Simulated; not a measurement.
# Ir6Au2, a composed functional: a self-consistent calculation at fixed positions

Program: an electronic-structure code (development build), plane waves with its own PAW datasets. The cell is a known structure type with other elements put in, then strained and with its atoms displaced. It was generated, and needn't be a real material.

## Input

Lengths are in Å, energies in eV and positions fractional. Keys for the starting density, mixing and convergence are left out.

```yaml
crystal:
  lattice:
    - [4.528046, -0.052564, -0.010102]
    - [-2.309545, 3.983184, 0.010945]
    - [-0.018418, 0.012409, 8.369031]
  atoms:
    - { symbol: Ir, position: [0.36307, 0.666249, 0.581519] }
    - { symbol: Ir, position: [0.678279, 0.346344, 0.096402] }
    - { symbol: Ir, position: [0.328043, 0.636564, 0.90925] }
    - { symbol: Ir, position: [0.632984, 0.288428, 0.398346] }
    - { symbol: Au, position: [0.023036, 0.006604, 0.239447] }
    - { symbol: Au, position: [0.973512, 0.954567, 0.745652] }
    - { symbol: Ir, position: [0.34226, 0.676135, 0.2556] }
    - { symbol: Ir, position: [0.659817, 0.311038, 0.732751] }
kpoints:
  mp_grid: { grid: [5, 5, 2], shift: [0.0, 0.0, 0.5] }
magnetization:
  spin_polarized: false
scf:
  occupations: { method: fermi_dirac, width: 0.0719 }
  lower_state_search: "off"
hamiltonian:
  pseudopotentials: { kind: paw }
  xc: { exchange: { pbe: 0.51, slater: 0.49 }, correlation: pbe }
basis:
  ecutwfc: 420
```

## Result

- Free energy: -96469.0798 eV per cell, -12058.6350 eV per atom (its zero depends on the PAW datasets)
- Energy extrapolated to zero smearing: -96468.9281 eV per cell
- Valence electrons: 140
- k-points at the start of the run: 25
- Spin: not polarised

Electrons near each atom are the smooth valence density's integral over a sphere (radii in Å: Ir 1.40, Au 1.40). The spheres may overlap, only waves up to 11 Å⁻¹ are summed, and the values aren't ionic charges.

| Atom | Electrons |
|---|---|
| Ir 1 | 15.63 |
| Ir 2 | 15.65 |
| Ir 3 | 15.53 |
| Ir 4 | 15.72 |
| Au 5 | 17.95 |
| Au 6 | 17.92 |
| Ir 7 | 15.86 |
| Ir 8 | 15.77 |

Long-wave Fourier components of the smooth valence density, as its integral over the cell times exp(-iG·r), in electrons:

| h k l | d, Å | Re | Im |
|---|---|---|---|
| 0 0 1 | 8.369 | -1.73 | -2.18 |
| 0 0 2 | 4.184 | -33.9 | -3.59 |
| 1 -1 0 | 3.969 | -6.42 | -0.33 |
| 0 1 0 | 3.956 | -6.33 | 0.90 |
| 1 0 0 | 3.891 | -12.4 | 0.40 |
| 1 -1 -1 | 3.594 | 4.82 | -2.52 |
| 0 1 1 | 3.581 | -8.33 | -0.67 |
| 1 -1 1 | 3.579 | -1.29 | 1.72 |
| 0 1 -1 | 3.573 | 1.76 | 1.66 |
| 1 0 -1 | 3.531 | 8.04 | -1.16 |
| 1 0 1 | 3.525 | 2.74 | 0.80 |
| 1 -1 -2 | 2.887 | -15.1 | 7.42 |
| 0 1 2 | 2.879 | -22.0 | -0.98 |
| 1 -1 2 | 2.872 | -21.2 | 2.65 |

This state isn't known to be the ground state.
